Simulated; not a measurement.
# In2Fe2O6, LDA: a self-consistent calculation at fixed positions

Program: an electronic-structure code (development build), plane waves with its own PAW datasets. The cell matches entry 2009424 of the Crystallography Open Database, at 0.969 times its volume per atom.

## Input

Lengths are in Å, energies in eV and positions fractional. Keys for the starting density, mixing and convergence are left out.

```yaml
crystal:
  lattice:
    - [3.29231418, 0.0, 0.0]
    - [-1.64615709, 2.85123116, 0.0]
    - [0.0, 0.0, 12.04806886]
  atoms:
    - { symbol: In, position: [0.0, 0.0, 0.0] }
    - { symbol: In, position: [0.0, 0.0, 0.5] }
    - { symbol: Fe, position: [0.66667, 0.33333, 0.25] }
    - { symbol: Fe, position: [0.33333, 0.66667, 0.75] }
    - { symbol: O, position: [0.66667, 0.33333, 0.085] }
    - { symbol: O, position: [0.33333, 0.66667, 0.585] }
    - { symbol: O, position: [0.66667, 0.33333, 0.415] }
    - { symbol: O, position: [0.33333, 0.66667, 0.915] }
    - { symbol: O, position: [0.0, 0.0, 0.25] }
    - { symbol: O, position: [0.0, 0.0, 0.75] }
kpoints:
  mp_grid: { grid: [6, 6, 2], shift: [0.0, 0.0, 0.0] }
magnetization:
  spin_polarized: false
scf:
  occupations: { method: fermi_dirac, width: 0.0108 }
  lower_state_search: "off"
hamiltonian:
  pseudopotentials: { kind: paw }
  xc: lda
basis:
  ecutwfc: 420
```

## Result

- Free energy: -23083.2483 eV per cell, -2308.3248 eV per atom (its zero depends on the PAW datasets)
- Energy extrapolated to zero smearing: -23083.2413 eV per cell
- Valence electrons: 94
- k-points at the start of the run: 14
- Spin: not polarised

Electrons near each atom are the smooth valence density's integral over a sphere (radii in Å: In 1.40, Fe 1.40, O 0.95). The spheres may overlap, only waves up to 11 Å⁻¹ are summed, and the values aren't ionic charges.

| Atom | Electrons |
|---|---|
| In 1 | 11.77 |
| In 2 | 11.77 |
| Fe 3 | 16.39 |
| Fe 4 | 16.39 |
| O 5 | 5.68 |
| O 6 | 5.68 |
| O 7 | 5.68 |
| O 8 | 5.68 |
| O 9 | 5.62 |
| O 10 | 5.62 |

Long-wave Fourier components of the smooth valence density, as its integral over the cell times exp(-iG·r), in electrons:

| h k l | d, Å | Re | Im |
|---|---|---|---|
| 0 0 2 | 6.024 | -7.16 | 0.00 |
| 0 0 4 | 3.012 | 36.9 | 0.00 |
| 0 1 0 | 2.851 | 3.31 | 0.00 |
| 1 0 0 | 2.851 | 3.31 | 0.00 |
| 1 -1 0 | 2.851 | 3.31 | 0.00 |
| 0 1 1 | 2.775 | -26.2 | 0.00 |
| 0 1 -1 | 2.775 | 26.2 | 0.00 |
| 1 0 1 | 2.775 | 26.2 | 0.00 |
| 1 0 -1 | 2.775 | -26.2 | 0.00 |
| 1 -1 1 | 2.775 | -26.2 | 0.00 |
| 1 -1 -1 | 2.775 | 26.2 | 0.00 |
| 0 1 2 | 2.577 | 11.7 | 0.00 |
| 0 1 -2 | 2.577 | 11.7 | 0.00 |
| 1 0 2 | 2.577 | 11.7 | 0.00 |

This state isn't known to be the ground state.
